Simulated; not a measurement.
# Re2Ga2Si2, a composed functional +U: a self-consistent calculation at fixed positions

Program: an electronic-structure code (development build), plane waves with its own PAW datasets. The cell is strained, with displaced atoms. It was generated, and needn't be a real material.

## Input

Lengths are in Å, energies in eV and positions fractional. Keys for the starting density, mixing and convergence are left out.

```yaml
crystal:
  lattice:
    - [3.121942, -0.01564, -0.047278]
    - [-0.01564, 3.369665, 0.096728]
    - [-0.11921, 0.243893, 8.006145]
  atoms:
    - { symbol: Re, position: [0.785478, 0.74239, 0.728738] }
    - { symbol: Re, position: [0.239247, 0.195168, 0.273162] }
    - { symbol: Ga, position: [0.268986, 0.273921, 0.910587] }
    - { symbol: Ga, position: [0.717485, 0.774116, 0.090357] }
    - { symbol: Si, position: [0.726094, 0.765071, 0.412051] }
    - { symbol: Si, position: [0.287901, 0.240654, 0.579725] }
kpoints:
  mp_grid: { grid: [6, 5, 3], shift: [0.5, 0.5, 0.5] }
magnetization:
  spin_polarized: false
scf:
  occupations: { method: gaussian, width: 0.0422 }
  lower_state_search: "off"
hamiltonian:
  pseudopotentials: { kind: paw }
  xc: { exchange: r2scan, correlation: pbe }
  hubbard:
    projectors: all-electron-ortho-atomic
    sites: [{ species: Re, l: d, u: 2.83, j: 0.68 }]
basis:
  ecutwfc: 500
```

## Result

- Free energy: -30611.0182 eV per cell, -5101.8364 eV per atom (its zero depends on the PAW datasets)
- Energy extrapolated to zero smearing: -30611.0182 eV per cell
- Valence electrons: 64
- k-points at the start of the run: 45
- Spin: not polarised

Electrons near each atom are the smooth valence density's integral over a sphere (radii in Å: Re 1.40, Ga 1.40, Si 1.40). The spheres may overlap, only waves up to 11 Å⁻¹ are summed, and the values aren't ionic charges.

| Atom | Electrons |
|---|---|
| Re 1 | 13.86 |
| Re 2 | 14.00 |
| Ga 3 | 12.35 |
| Ga 4 | 12.36 |
| Si 5 | 4.07 |
| Si 6 | 3.89 |

Eigenvalues of the Hubbard occupation matrices (for one spin):

- Re 1 5d: 0.47 0.55 0.69 0.71 0.74
- Re 2 5d: 0.48 0.55 0.70 0.71 0.75

Long-wave Fourier components of the smooth valence density, as its integral over the cell times exp(-iG·r), in electrons:

| h k l | d, Å | Re | Im |
|---|---|---|---|
| 0 0 1 | 7.993 | 11.0 | -0.18 |
| 0 0 2 | 3.997 | -9.51 | 0.31 |
| 0 1 0 | 3.365 | 3.04 | 0.55 |
| 0 1 1 | 3.169 | -6.38 | -4.95 |
| 1 0 0 | 3.121 | -0.97 | -0.32 |
| 0 1 -1 | 3.038 | 4.86 | 4.83 |
| 1 0 -1 | 2.937 | 2.95 | -1.62 |
| 1 0 1 | 2.878 | -7.58 | 1.60 |
| 0 0 3 | 2.664 | 3.88 | -0.08 |
| 0 1 2 | 2.652 | 15.8 | -2.06 |
| 0 1 -2 | 2.502 | -19.1 | 0.91 |
| 1 0 -2 | 2.496 | -20.3 | -0.46 |
| 1 0 2 | 2.425 | 14.1 | 0.34 |
| 1 -1 0 | 2.298 | 26.7 | -0.25 |

This state isn't known to be the ground state.
